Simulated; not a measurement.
# Cu2Bi2Ba2Zn4O4H4F4, r2SCAN: a self-consistent calculation at fixed positions

Program: an electronic-structure code (development build), plane waves with its own PAW datasets. The cell is a stack of two films. It was generated, and needn't be a real material.

## Input

Lengths are in Å, energies in eV and positions fractional. Keys for the starting density, mixing and convergence are left out.

```yaml
crystal:
  lattice:
    - [4.764397, -0.011466, -0.050318]
    - [-1.21721, 10.393156, 0.031447]
    - [-0.075165, 0.012964, 7.273472]
  atoms:
    - { symbol: Cu, position: [0.099674, 0.031134, 0.177373] }
    - { symbol: Cu, position: [0.364869, 0.561151, 0.090846] }
    - { symbol: Bi, position: [0.313721, 0.458375, 0.449548] }
    - { symbol: Bi, position: [0.572417, 0.984443, 0.349744] }
    - { symbol: Ba, position: [0.721318, 0.297951, 0.140126] }
    - { symbol: Ba, position: [0.96719, 0.729476, 0.415209] }
    - { symbol: Zn, position: [0.588204, 0.928868, 0.871748] }
    - { symbol: Zn, position: [0.074907, 0.155139, 0.65134] }
    - { symbol: Zn, position: [0.026236, 0.429656, 0.881735] }
    - { symbol: Zn, position: [0.503484, 0.657041, 0.655295] }
    - { symbol: O, position: [0.815082, 0.242808, 0.893475] }
    - { symbol: O, position: [0.339555, 0.843645, 0.651327] }
    - { symbol: O, position: [0.772947, 0.736608, 0.885696] }
    - { symbol: O, position: [0.243305, 0.347966, 0.666673] }
    - { symbol: H, position: [0.934344, 0.734185, 0.891435] }
    - { symbol: H, position: [0.456833, 0.35457, 0.662442] }
    - { symbol: H, position: [0.644778, 0.235565, 0.888481] }
    - { symbol: H, position: [0.144668, 0.856192, 0.64469] }
    - { symbol: F, position: [0.80539, 0.999517, 0.646638] }
    - { symbol: F, position: [0.317447, 0.086898, 0.887446] }
    - { symbol: F, position: [0.764286, 0.491196, 0.658088] }
    - { symbol: F, position: [0.257866, 0.581138, 0.884072] }
kpoints:
  mp_grid: { grid: [4, 2, 3], shift: [0.5, 0.5, 0.5] }
magnetization:
  spin_polarized: false
scf:
  occupations: { method: gaussian, width: 0.0895 }
  lower_state_search: "off"
hamiltonian:
  pseudopotentials: { kind: paw }
  xc: r2scan
basis:
  ecutwfc: 500
```

## Result

- Free energy: -68884.6095 eV per cell, -3131.1186 eV per atom (its zero depends on the PAW datasets)
- Energy extrapolated to zero smearing: -68884.6053 eV per cell
- Valence electrons: 192
- k-points at the start of the run: 12
- Spin: not polarised

Electrons near each atom are the smooth valence density's integral over a sphere (radii in Å: Cu 1.40, Bi 1.40, Ba 1.40, Zn 1.40, O 0.95, H 0.66, F 0.96). The spheres may overlap, only waves up to 11 Å⁻¹ are summed, and the values aren't ionic charges.

| Atom | Electrons |
|---|---|
| Cu 1 | 18.23 |
| Cu 2 | 19.56 |
| Bi 3 | 13.19 |
| Bi 4 | 12.86 |
| Ba 5 | 7.80 |
| Ba 6 | 7.39 |
| Zn 7 | 11.00 |
| Zn 8 | 11.06 |
| Zn 9 | 11.71 |
| Zn 10 | 11.29 |
| O 11 | 6.18 |
| O 12 | 5.87 |
| O 13 | 5.99 |
| O 14 | 5.95 |
| H 15 | 1.73 |
| H 16 | 0.96 |
| H 17 | 1.63 |
| H 18 | 1.12 |
| F 19 | 6.75 |
| F 20 | 6.68 |
| F 21 | 6.71 |
| F 22 | 6.99 |

Long-wave Fourier components of the smooth valence density, as its integral over the cell times exp(-iG·r), in electrons:

| h k l | d, Å | Re | Im |
|---|---|---|---|
| 0 1 0 | 10.390 | -2.71 | 1.08 |
| 0 0 1 | 7.272 | 9.56 | 21.7 |
| 0 1 1 | 5.968 | -5.18 | -16.2 |
| 0 1 -1 | 5.948 | -2.34 | 6.37 |
| 0 2 0 | 5.195 | 46.4 | -11.9 |
| 1 0 0 | 4.730 | -6.94 | -20.5 |
| 1 -1 0 | 4.511 | 12.6 | 42.8 |
| 0 2 1 | 4.234 | 2.97 | -29.6 |
| 0 2 -1 | 4.220 | 11.3 | 9.73 |
| 1 1 0 | 4.124 | 7.01 | -6.24 |
| 1 0 -1 | 4.002 | 12.4 | -3.07 |
| 1 0 1 | 3.929 | -6.44 | -2.46 |
| 1 -1 -1 | 3.870 | 4.08 | 9.14 |
| 1 -1 1 | 3.798 | -27.0 | -3.01 |

This state isn't known to be the ground state.
